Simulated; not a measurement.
# YbBi2Mg2, a composed functional: a self-consistent calculation at fixed positions

Program: an electronic-structure code (development build), plane waves with its own PAW datasets. The cell is strained, with displaced atoms. It was generated, and needn't be a real material.

## Input

Lengths are in Å, energies in eV and positions fractional. Keys for the starting density, mixing and convergence are left out.

```yaml
crystal:
  lattice:
    - [2.323698, 4.116991, 0.017776]
    - [-2.384369, 4.152019, 0.01414]
    - [0.005881, 0.029811, 7.684895]
  atoms:
    - { symbol: Yb, position: [0.967992, 0.077274, 0.980512] }
    - { symbol: Bi, position: [0.610508, 0.766819, 0.298017] }
    - { symbol: Bi, position: [0.322689, 0.285781, 0.781979] }
    - { symbol: Mg, position: [0.678484, 0.600369, 0.594346] }
    - { symbol: Mg, position: [0.282197, 0.311665, 0.380478] }
kpoints:
  mp_grid: { grid: [3, 3, 1], shift: [0, 0, 0] }
magnetization:
  spin_polarized: false
scf:
  occupations: { method: fermi_dirac, width: 0.0383 }
hamiltonian:
  pseudopotentials: { kind: paw }
  xc:
    exchange: pbe
    correlation: pbe
    exx: { coeff: 0.182, omega: 0.172 }
basis:
  ecutwfc: 420
```

## Result

The hybrid ran on the mesh above. Its free energy and density were then corrected to a 5×5×3 mesh, by adding the change that a PBE run showed between the two meshes.

- Free energy: -42441.1582 eV per cell, -8488.2316 eV per atom (its zero depends on the PAW datasets)
- Valence electrons: 74
- k-points at the start of the run: 5
- Spin: not polarised

Electrons near each atom are the smooth valence density's integral over a sphere (radii in Å: Yb 1.40, Bi 1.40, Mg 1.40). The spheres may overlap, only waves up to 11 Å⁻¹ are summed, and the values aren't ionic charges.

| Atom | Electrons |
|---|---|
| Yb 1 | 22.10 |
| Bi 2 | 13.24 |
| Bi 3 | 13.09 |
| Mg 4 | 9.10 |
| Mg 5 | 9.13 |

Long-wave Fourier components of the smooth valence density, as its integral over the cell times exp(-iG·r), in electrons:

| h k l | d, Å | Re | Im |
|---|---|---|---|
| 0 0 1 | 7.685 | 6.35 | 1.96 |
| 1 1 0 | 4.134 | -5.48 | -9.53 |
| 0 1 0 | 4.117 | 6.26 | -11.4 |
| 1 0 0 | 4.065 | 1.01 | 0.52 |
| 0 0 2 | 3.842 | 4.13 | 14.7 |
| 1 1 1 | 3.652 | 19.1 | 6.21 |
| 0 1 1 | 3.633 | 34.4 | -14.3 |
| 1 1 -1 | 3.629 | 28.2 | -3.76 |
| 0 1 -1 | 3.626 | 10.5 | -9.17 |
| 1 0 1 | 3.601 | 27.7 | 4.11 |
| 1 0 -1 | 3.586 | 18.0 | -4.41 |
| 1 1 2 | 2.825 | 15.8 | -12.8 |
| 0 1 2 | 2.813 | 22.8 | 0.32 |
| 0 1 -2 | 2.806 | 1.70 | -11.3 |

This state isn't known to be the ground state.
